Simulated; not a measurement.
# Yb4Sn4Mg2, r2SCAN: a self-consistent calculation at fixed positions

Program: an electronic-structure code (development build), plane waves with its own PAW datasets. The cell is a known structure type with other elements put in, then strained and with its atoms displaced. It was generated, and needn't be a real material.

## Input

Lengths are in Å, energies in eV and positions fractional. Keys for the starting density, mixing and convergence are left out.

```yaml
crystal:
  lattice:
    - [7.657605, 0.066191, -0.003692]
    - [0.066191, 7.609375, -0.090385]
    - [-0.002175, -0.053235, 4.48316]
  atoms:
    - { symbol: Yb, position: [0.206209, 0.662791, 0.500206] }
    - { symbol: Yb, position: [0.333779, 0.204458, 0.494155] }
    - { symbol: Yb, position: [0.870996, 0.321001, 0.449903] }
    - { symbol: Yb, position: [0.689928, 0.839328, 0.55739] }
    - { symbol: Sn, position: [0.421296, 0.86492, 0.981791] }
    - { symbol: Sn, position: [0.122576, 0.398217, 0.040674] }
    - { symbol: Sn, position: [0.637557, 0.118967, 0.927517] }
    - { symbol: Sn, position: [0.882625, 0.612794, 0.01181] }
    - { symbol: Mg, position: [0.973581, 0.991701, 0.9759] }
    - { symbol: Mg, position: [0.486405, 0.496183, 0.051479] }
kpoints:
  mp_grid: { grid: [3, 3, 4], shift: [0.0, 0.0, 0.5] }
magnetization:
  spin_polarized: false
scf:
  occupations: { method: fermi_dirac, width: 0.0592 }
  lower_state_search: standard
hamiltonian:
  pseudopotentials: { kind: paw }
  xc: r2scan
basis:
  ecutwfc: 500
```

## Result

- Free energy: -83233.6206 eV per cell, -8323.3621 eV per atom (its zero depends on the PAW datasets)
- Energy extrapolated to zero smearing: -83233.5286 eV per cell
- Valence electrons: 172
- k-points at the start of the run: 18
- Spin: not polarised

Electrons near each atom are the smooth valence density's integral over a sphere (radii in Å: Yb 1.40, Sn 1.40, Mg 1.40). The spheres may overlap, only waves up to 11 Å⁻¹ are summed, and the values aren't ionic charges.

| Atom | Electrons |
|---|---|
| Yb 1 | 22.04 |
| Yb 2 | 22.01 |
| Yb 3 | 22.09 |
| Yb 4 | 22.16 |
| Sn 5 | 12.51 |
| Sn 6 | 12.71 |
| Sn 7 | 12.59 |
| Sn 8 | 12.57 |
| Mg 9 | 8.87 |
| Mg 10 | 8.90 |

Long-wave Fourier components of the smooth valence density, as its integral over the cell times exp(-iG·r), in electrons:

| h k l | d, Å | Re | Im |
|---|---|---|---|
| 1 0 0 | 7.657 | 0.99 | 0.25 |
| 0 1 0 | 7.607 | -5.21 | -1.72 |
| 1 1 0 | 5.444 | -27.3 | 8.91 |
| 1 -1 0 | 5.350 | -21.5 | 20.6 |
| 0 0 1 | 4.482 | -19.4 | 1.21 |
| 0 1 -1 | 3.902 | 11.6 | -10.7 |
| 1 0 -1 | 3.869 | 5.52 | 16.3 |
| 1 0 1 | 3.867 | -8.50 | -0.92 |
| 2 0 0 | 3.828 | -19.3 | 14.6 |
| 0 1 1 | 3.822 | -9.55 | 21.4 |
| 0 2 0 | 3.804 | -24.3 | 5.54 |
| 1 1 -1 | 3.490 | 19.1 | 3.96 |
| 1 -1 1 | 3.464 | 3.28 | -2.76 |
| 2 1 0 | 3.444 | 25.3 | -14.1 |

This state isn't known to be the ground state.
